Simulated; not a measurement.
# Pd2H8Rb4, PBE: a self-consistent calculation at fixed positions

Program: an electronic-structure code (development build), plane waves with its own PAW datasets. The cell is strained, with displaced atoms. It was generated, and needn't be a real material.

## Input

Lengths are in Å, energies in eV and positions fractional. Keys for the starting density, mixing and convergence are left out.

```yaml
crystal:
  lattice:
    - [6.003602, -0.082189, 0.033504]
    - [-0.082189, 5.806133, 0.009811]
    - [0.048845, 0.014303, 8.336137]
  atoms:
    - { symbol: Pd, position: [0.009707, 0.003637, 0.998804] }
    - { symbol: Pd, position: [0.504283, 0.502946, 0.49413] }
    - { symbol: H, position: [0.189106, 0.208157, 0.992997] }
    - { symbol: H, position: [0.304476, 0.686927, 0.489193] }
    - { symbol: H, position: [0.803882, 0.807203, 0.99918] }
    - { symbol: H, position: [0.729914, 0.288081, 0.472076] }
    - { symbol: H, position: [0.997136, 0.023887, 0.202396] }
    - { symbol: H, position: [0.505572, 0.510796, 0.699856] }
    - { symbol: H, position: [0.505844, 0.513811, 0.309371] }
    - { symbol: H, position: [0.00298, 0.987759, 0.793637] }
    - { symbol: Rb, position: [0.006592, 0.467882, 0.247018] }
    - { symbol: Rb, position: [0.001068, 0.517009, 0.743892] }
    - { symbol: Rb, position: [0.488671, 0.988205, 0.232742] }
    - { symbol: Rb, position: [0.490777, 0.014611, 0.761859] }
kpoints:
  mp_grid: { grid: [3, 3, 2], shift: [0.0, 0.0, 0.0] }
magnetization:
  spin_polarized: false
scf:
  occupations: { method: tetrahedron }
  lower_state_search: "off"
hamiltonian:
  pseudopotentials: { kind: paw }
  xc: pbe
basis:
  ecutwfc: 420
```

## Result

- Free energy: -27145.5326 eV per cell, -1938.9666 eV per atom (its zero depends on the PAW datasets)
- Valence electrons: 80
- k-points at the start of the run: 10
- Spin: not polarised

Electrons near each atom are the smooth valence density's integral over a sphere (radii in Å: Pd 1.40, H 0.66, Rb 1.40). The spheres may overlap, only waves up to 11 Å⁻¹ are summed, and the values aren't ionic charges.

| Atom | Electrons |
|---|---|
| Pd 1 | 17.66 |
| Pd 2 | 17.61 |
| H 3 | 0.72 |
| H 4 | 0.68 |
| H 5 | 0.68 |
| H 6 | 0.61 |
| H 7 | 0.66 |
| H 8 | 0.66 |
| H 9 | 0.73 |
| H 10 | 0.66 |
| Rb 11 | 7.47 |
| Rb 12 | 7.46 |
| Rb 13 | 7.46 |
| Rb 14 | 7.46 |

Long-wave Fourier components of the smooth valence density, as its integral over the cell times exp(-iG·r), in electrons:

| h k l | d, Å | Re | Im |
|---|---|---|---|
| 0 0 1 | 8.336 | 1.18 | -0.62 |
| 1 0 0 | 6.002 | 0.26 | -1.63 |
| 0 1 0 | 5.804 | 0.11 | -0.87 |
| 1 0 1 | 4.897 | 31.3 | -0.84 |
| 1 0 -1 | 4.844 | 31.3 | -2.15 |
| 0 1 1 | 4.771 | 32.6 | -0.07 |
| 0 1 -1 | 4.755 | 34.8 | -1.32 |
| 1 -1 0 | 4.232 | 9.48 | -0.14 |
| 0 0 2 | 4.168 | 6.00 | 0.77 |
| 1 1 0 | 4.115 | 9.43 | -3.00 |
| 1 -1 1 | 3.782 | 5.10 | -0.82 |
| 1 -1 -1 | 3.765 | -0.54 | -0.41 |
| 1 1 1 | 3.706 | -6.60 | -1.18 |
| 1 1 -1 | 3.675 | -1.57 | 0.15 |

This state isn't known to be the ground state.
